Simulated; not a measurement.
# Cd2Gd4Ni4, PBE: a self-consistent calculation at fixed positions

Program: an electronic-structure code (development build), plane waves with its own PAW datasets. The cell is a known structure type with other elements put in, at an estimated volume. It was generated, and needn't be a real material.

## Input

Lengths are in Å, energies in eV and positions fractional. Keys for the starting density, mixing and convergence are left out.

```yaml
crystal:
  lattice:
    - [7.575404, 0.0, 0.0]
    - [0.0, 7.575404, 0.0]
    - [0.0, 0.0, 3.816859]
  atoms:
    - { symbol: Cd, position: [0.0, 0.0, 0.0] }
    - { symbol: Cd, position: [0.5, 0.5, 0.0] }
    - { symbol: Gd, position: [0.17621, 0.67621, 0.5] }
    - { symbol: Gd, position: [0.32379, 0.17621, 0.5] }
    - { symbol: Gd, position: [0.82379, 0.32379, 0.5] }
    - { symbol: Gd, position: [0.67621, 0.82379, 0.5] }
    - { symbol: Ni, position: [0.3815, 0.8815, 0.0] }
    - { symbol: Ni, position: [0.1185, 0.3815, 0.0] }
    - { symbol: Ni, position: [0.6185, 0.1185, 0.0] }
    - { symbol: Ni, position: [0.8815, 0.6185, 0.0] }
kpoints:
  mp_grid: { grid: [3, 3, 5], shift: [0.5, 0.5, 0.0] }
magnetization:
  spin_polarized: false
scf:
  occupations: { method: fermi_dirac }
  lower_state_search: "off"
hamiltonian:
  pseudopotentials: { kind: paw }
  xc: pbe
basis:
  ecutwfc: 420
```

## Result

- Free energy: -77172.3487 eV per cell, -7717.2349 eV per atom (its zero depends on the PAW datasets)
- Energy extrapolated to zero smearing: -77170.5973 eV per cell
- Valence electrons: 184
- k-points at the start of the run: 9
- Spin: not polarised

Electrons near each atom are the smooth valence density's integral over a sphere (radii in Å: Cd 1.40, Gd 1.40, Ni 1.38). The spheres may overlap, only waves up to 11 Å⁻¹ are summed, and the values aren't ionic charges.

| Atom | Electrons |
|---|---|
| Cd 1 | 18.81 |
| Cd 2 | 18.81 |
| Gd 3 | 15.81 |
| Gd 4 | 15.81 |
| Gd 5 | 15.81 |
| Gd 6 | 15.81 |
| Ni 7 | 17.50 |
| Ni 8 | 17.50 |
| Ni 9 | 17.50 |
| Ni 10 | 17.50 |

Long-wave Fourier components of the smooth valence density, as its integral over the cell times exp(-iG·r), in electrons:

| h k l | d, Å | Re | Im |
|---|---|---|---|
| 1 1 0 | 5.357 | -12.4 | 0.00 |
| 1 -1 0 | 5.357 | -12.4 | 0.00 |
| 0 0 1 | 3.817 | 41.1 | 0.00 |
| 0 2 0 | 3.788 | 5.72 | 0.00 |
| 2 0 0 | 3.788 | 5.72 | 0.00 |
| 1 2 0 | 3.388 | 5.75 | 0.00 |
| 1 -2 0 | 3.388 | -5.75 | 0.00 |
| 2 1 0 | 3.388 | -5.75 | 0.00 |
| 2 -1 0 | 3.388 | 5.75 | 0.00 |
| 1 1 1 | 3.108 | 6.29 | 0.00 |
| 1 1 -1 | 3.108 | 6.29 | 0.00 |
| 1 -1 1 | 3.108 | 6.29 | 0.00 |
| 1 -1 -1 | 3.108 | 6.29 | 0.00 |
| 0 2 1 | 2.689 | 51.8 | 0.00 |

This state isn't known to be the ground state.
